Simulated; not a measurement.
# Yb4Ni4, PBE: a self-consistent calculation at fixed positions

Program: an electronic-structure code (development build), plane waves with its own PAW datasets. The cell is a known structure type with other elements put in, then strained and with its atoms displaced. It was generated, and needn't be a real material.

## Input

Lengths are in Å, energies in eV and positions fractional. Keys for the starting density, mixing and convergence are left out.

```yaml
crystal:
  lattice:
    - [6.859298, 0.012768, 0.030377]
    - [0.007526, 3.98923, 0.014838]
    - [0.023511, 0.019484, 5.345979]
  atoms:
    - { symbol: Yb, position: [0.191393, 0.258682, 0.079587] }
    - { symbol: Yb, position: [0.320145, 0.765104, 0.603949] }
    - { symbol: Yb, position: [0.671379, 0.225057, 0.389684] }
    - { symbol: Yb, position: [0.804476, 0.820954, 0.88055] }
    - { symbol: Ni, position: [0.012831, 0.286188, 0.63168] }
    - { symbol: Ni, position: [0.473475, 0.793142, 0.114642] }
    - { symbol: Ni, position: [0.520378, 0.257853, 0.865753] }
    - { symbol: Ni, position: [0.999845, 0.827831, 0.42443] }
kpoints:
  mp_grid: { grid: [3, 5, 4], shift: [0.0, 0.0, 0.5] }
magnetization:
  spin_polarized: false
scf:
  occupations: { method: fermi_dirac }
  lower_state_search: "off"
hamiltonian:
  pseudopotentials: { kind: paw }
  xc: pbe
basis:
  ecutwfc: 420
```

## Result

- Free energy: -78539.7957 eV per cell, -9817.4745 eV per atom (its zero depends on the PAW datasets)
- Energy extrapolated to zero smearing: -78539.5267 eV per cell
- Valence electrons: 168
- k-points at the start of the run: 30
- Spin: not polarised

Electrons near each atom are the smooth valence density's integral over a sphere (radii in Å: Yb 1.40, Ni 1.38). The spheres may overlap, only waves up to 11 Å⁻¹ are summed, and the values aren't ionic charges.

| Atom | Electrons |
|---|---|
| Yb 1 | 22.22 |
| Yb 2 | 22.26 |
| Yb 3 | 22.22 |
| Yb 4 | 22.26 |
| Ni 5 | 17.92 |
| Ni 6 | 17.85 |
| Ni 7 | 17.90 |
| Ni 8 | 17.92 |

Long-wave Fourier components of the smooth valence density, as its integral over the cell times exp(-iG·r), in electrons:

| h k l | d, Å | Re | Im |
|---|---|---|---|
| 1 0 0 | 6.859 | -4.21 | -2.34 |
| 0 0 1 | 5.346 | -1.52 | 9.61 |
| 1 0 1 | 4.234 | -23.4 | 3.34 |
| 1 0 -1 | 4.199 | -19.7 | -6.34 |
| 0 1 0 | 3.989 | 19.0 | -3.63 |
| 1 1 0 | 3.454 | 3.43 | 7.62 |
| 1 -1 0 | 3.443 | -2.20 | 9.46 |
| 2 0 0 | 3.429 | 8.75 | -3.04 |
| 0 1 1 | 3.208 | -4.65 | -8.79 |
| 0 1 -1 | 3.186 | 4.33 | -1.53 |
| 1 1 1 | 2.915 | -48.0 | -3.47 |
| 2 0 1 | 2.898 | -28.6 | 2.51 |
| 1 -1 -1 | 2.897 | 40.9 | 5.57 |
| 1 -1 1 | 2.892 | 37.1 | 11.6 |

This state isn't known to be the ground state.
